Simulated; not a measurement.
# Hf10Sn10Ni10, PBE: a self-consistent calculation at fixed positions

Program: an electronic-structure code (development build), plane waves with its own PAW datasets. The cell is a slab in vacuum. It was generated, and needn't be a real material.

## Input

Lengths are in Å, energies in eV and positions fractional. Keys for the starting density, mixing and convergence are left out.

```yaml
crystal:
  lattice:
    - [4.395786, 0.0, 0.0]
    - [2.168034, -3.784105, 0.0]
    - [0.0, 0.0, 50.94271416]
  atoms:
    - { symbol: Hf, position: [0.457424, 0.427451, 0.17762761] }
    - { symbol: Hf, position: [0.740999, 0.763017, 0.24954741] }
    - { symbol: Hf, position: [0.17312, 0.055577, 0.32169166] }
    - { symbol: Hf, position: [0.483497, 0.432001, 0.39428137] }
    - { symbol: Hf, position: [0.778357, 0.761817, 0.46139918] }
    - { symbol: Hf, position: [0.183313, 0.094646, 0.53625057] }
    - { symbol: Hf, position: [0.425752, 0.44004, 0.60589235] }
    - { symbol: Hf, position: [0.848463, 0.74967, 0.6732561] }
    - { symbol: Hf, position: [0.149932, 0.089478, 0.74506927] }
    - { symbol: Hf, position: [0.515265, 0.435946, 0.81730467] }
    - { symbol: Sn, position: [0.057142, 0.0643, 0.16685409] }
    - { symbol: Sn, position: [0.451737, 0.400741, 0.23738248] }
    - { symbol: Sn, position: [0.80502, 0.689038, 0.30427412] }
    - { symbol: Sn, position: [0.138573, 0.049792, 0.37557733] }
    - { symbol: Sn, position: [0.528547, 0.368015, 0.44613755] }
    - { symbol: Sn, position: [0.816002, 0.724561, 0.51376875] }
    - { symbol: Sn, position: [0.16059, 0.090855, 0.58636792] }
    - { symbol: Sn, position: [0.488141, 0.466541, 0.65969976] }
    - { symbol: Sn, position: [0.83109, 0.743597, 0.72776524] }
    - { symbol: Sn, position: [0.156761, 0.133577, 0.80048394] }
    - { symbol: Ni, position: [0.76807, 0.74148, 0.19817883] }
    - { symbol: Ni, position: [0.136935, 0.069664, 0.27173168] }
    - { symbol: Ni, position: [0.464195, 0.424369, 0.34051437] }
    - { symbol: Ni, position: [0.808501, 0.772468, 0.41144092] }
    - { symbol: Ni, position: [0.160856, 0.04176, 0.4811386] }
    - { symbol: Ni, position: [0.540626, 0.407236, 0.54919032] }
    - { symbol: Ni, position: [0.828848, 0.753715, 0.62308888] }
    - { symbol: Ni, position: [0.200074, 0.063308, 0.6918449] }
    - { symbol: Ni, position: [0.479193, 0.484789, 0.76191408] }
    - { symbol: Ni, position: [0.869156, 0.766954, 0.83314592] }
kpoints:
  mp_grid: { grid: [5, 5, 1], shift: [0.5, 0.0, 0.0] }
magnetization:
  spin_polarized: false
scf:
  occupations: { method: fermi_dirac }
  lower_state_search: "off"
hamiltonian:
  pseudopotentials: { kind: paw }
  xc: pbe
efield:
  axis: 3
  dipole_correction: true
  amplitude: 0.077
basis:
  ecutwfc: 420
```

## Result

- Free energy: -275836.3735 eV per cell, -9194.5458 eV per atom (its zero depends on the PAW datasets)
- Energy extrapolated to zero smearing: -275836.0138 eV per cell
- Valence electrons: 580
- k-points at the start of the run: 13
- Spin: not polarised

Electrons near each atom are the smooth valence density's integral over a sphere (radii in Å: Hf 1.40, Sn 1.40, Ni 1.38). The spheres may overlap, only waves up to 11 Å⁻¹ are summed, and the values aren't ionic charges.

| Atom | Electrons |
|---|---|
| Hf 1 | 24.30 |
| Hf 2 | 24.31 |
| Hf 3 | 24.28 |
| Hf 4 | 24.24 |
| Hf 5 | 24.40 |
| Hf 6 | 24.26 |
| Hf 7 | 24.21 |
| Hf 8 | 24.31 |
| Hf 9 | 24.21 |
| Hf 10 | 24.14 |
| Sn 11 | 12.73 |
| Sn 12 | 12.65 |
| Sn 13 | 12.61 |
| Sn 14 | 12.59 |
| Sn 15 | 12.73 |
| Sn 16 | 12.54 |
| Sn 17 | 12.69 |
| Sn 18 | 12.69 |
| Sn 19 | 12.59 |
| Sn 20 | 12.60 |
| Ni 21 | 17.58 |
| Ni 22 | 17.61 |
| Ni 23 | 17.57 |
| Ni 24 | 17.68 |
| Ni 25 | 17.55 |
| Ni 26 | 17.61 |
| Ni 27 | 17.67 |
| Ni 28 | 17.61 |
| Ni 29 | 17.59 |
| Ni 30 | 17.46 |

Long-wave Fourier components of the smooth valence density, as its integral over the cell times exp(-iG·r), in electrons:

| h k l | d, Å | Re | Im |
|---|---|---|---|
| 0 0 1 | 50.943 | -210 | -0.05 |
| 0 0 2 | 25.471 | -126 | -0.41 |
| 0 0 3 | 16.981 | -31.6 | -1.48 |
| 0 0 4 | 12.736 | 33.2 | 3.80 |
| 0 0 5 | 10.188 | 55.4 | -4.52 |
| 0 0 6 | 8.491 | 36.1 | 3.24 |
| 0 0 7 | 7.277 | -1.88 | 1.03 |
| 0 0 8 | 6.368 | -43.2 | -5.47 |
| 0 0 9 | 5.660 | -38.9 | 7.15 |
| 0 0 10 | 5.094 | -17.2 | -4.10 |
| 0 0 11 | 4.631 | 40.7 | -1.01 |
| 0 0 12 | 4.245 | 66.9 | 1.36 |
| 0 0 13 | 3.919 | 49.1 | -5.50 |
| 1 0 0 | 3.814 | -21.2 | 0.18 |

This state isn't known to be the ground state.
